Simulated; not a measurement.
# Rb2Pr2Zn2Te6, PBE: a self-consistent calculation at fixed positions

Program: an electronic-structure code (development build), plane waves with its own PAW datasets. The cell is a slab in vacuum. It was generated, and needn't be a real material.

## Input

Lengths are in Å, energies in eV and positions fractional. Keys for the starting density, mixing and convergence are left out.

```yaml
crystal:
  lattice:
    - [11.519084, 0.0, 0.0]
    - [0.040431, -8.320184, 0.0]
    - [0.0, 0.0, 15.818917]
  atoms:
    - { symbol: Rb, position: [0.749594, 0.566982, 0.007322] }
    - { symbol: Rb, position: [0.263249, 0.541179, 0.130598] }
    - { symbol: Pr, position: [0.014059, 0.03656, 0.092611] }
    - { symbol: Pr, position: [0.510299, 0.037703, 0.123559] }
    - { symbol: Zn, position: [0.750548, 0.19555, 0.223127] }
    - { symbol: Zn, position: [0.259848, 0.993373, 0.23196] }
    - { symbol: Te, position: [0.947377, 0.316848, 0.156936] }
    - { symbol: Te, position: [0.41428, 0.862288, 0.242337] }
    - { symbol: Te, position: [0.038531, 0.860248, 0.254961] }
    - { symbol: Te, position: [0.528358, 0.383123, 0.166607] }
    - { symbol: Te, position: [0.7457, 0.903505, 0.115507] }
    - { symbol: Te, position: [0.23237, 0.169693, 0.04443] }
kpoints:
  mp_grid: { grid: [2, 2, 1], shift: [0.5, 0.0, 0.0] }
magnetization:
  spin_polarized: false
scf:
  occupations: { method: fermi_dirac }
  lower_state_search: "off"
hamiltonian:
  pseudopotentials: { kind: paw }
  xc: pbe
basis:
  ecutwfc: 420
```

## Result

- Free energy: -68924.5256 eV per cell, -5743.7105 eV per atom (its zero depends on the PAW datasets)
- Energy extrapolated to zero smearing: -68924.0046 eV per cell
- Valence electrons: 164
- k-points at the start of the run: 2
- Spin: not polarised

Electrons near each atom are the smooth valence density's integral over a sphere (radii in Å: Rb 1.40, Pr 1.40, Zn 1.40, Te 1.40). The spheres may overlap, only waves up to 11 Å⁻¹ are summed, and the values aren't ionic charges.

| Atom | Electrons |
|---|---|
| Rb 1 | 7.44 |
| Rb 2 | 7.46 |
| Pr 3 | 10.57 |
| Pr 4 | 10.55 |
| Zn 5 | 10.88 |
| Zn 6 | 11.51 |
| Te 7 | 14.23 |
| Te 8 | 14.57 |
| Te 9 | 14.07 |
| Te 10 | 14.11 |
| Te 11 | 14.17 |
| Te 12 | 14.15 |

Long-wave Fourier components of the smooth valence density, as its integral over the cell times exp(-iG·r), in electrons:

| h k l | d, Å | Re | Im |
|---|---|---|---|
| 0 0 1 | 15.819 | 80.5 | -119 |
| 1 0 0 | 11.519 | 1.04 | -4.14 |
| 1 0 1 | 9.312 | -3.01 | 5.36 |
| 1 0 -1 | 9.312 | 5.93 | 1.52 |
| 0 1 0 | 8.320 | 43.9 | -15.7 |
| 0 0 2 | 7.910 | -38.1 | -85.6 |
| 0 1 1 | 7.364 | 7.07 | -56.1 |
| 0 1 -1 | 7.364 | 20.4 | 16.9 |
| 1 1 0 | 6.760 | 9.36 | -16.3 |
| 1 -1 0 | 6.729 | 3.25 | -9.68 |
| 1 0 2 | 6.520 | 13.1 | 7.91 |
| 1 0 -2 | 6.520 | -1.26 | 2.08 |
| 1 1 1 | 6.216 | -18.6 | -26.8 |
| 1 1 -1 | 6.216 | -3.23 | 12.2 |

This state isn't known to be the ground state.
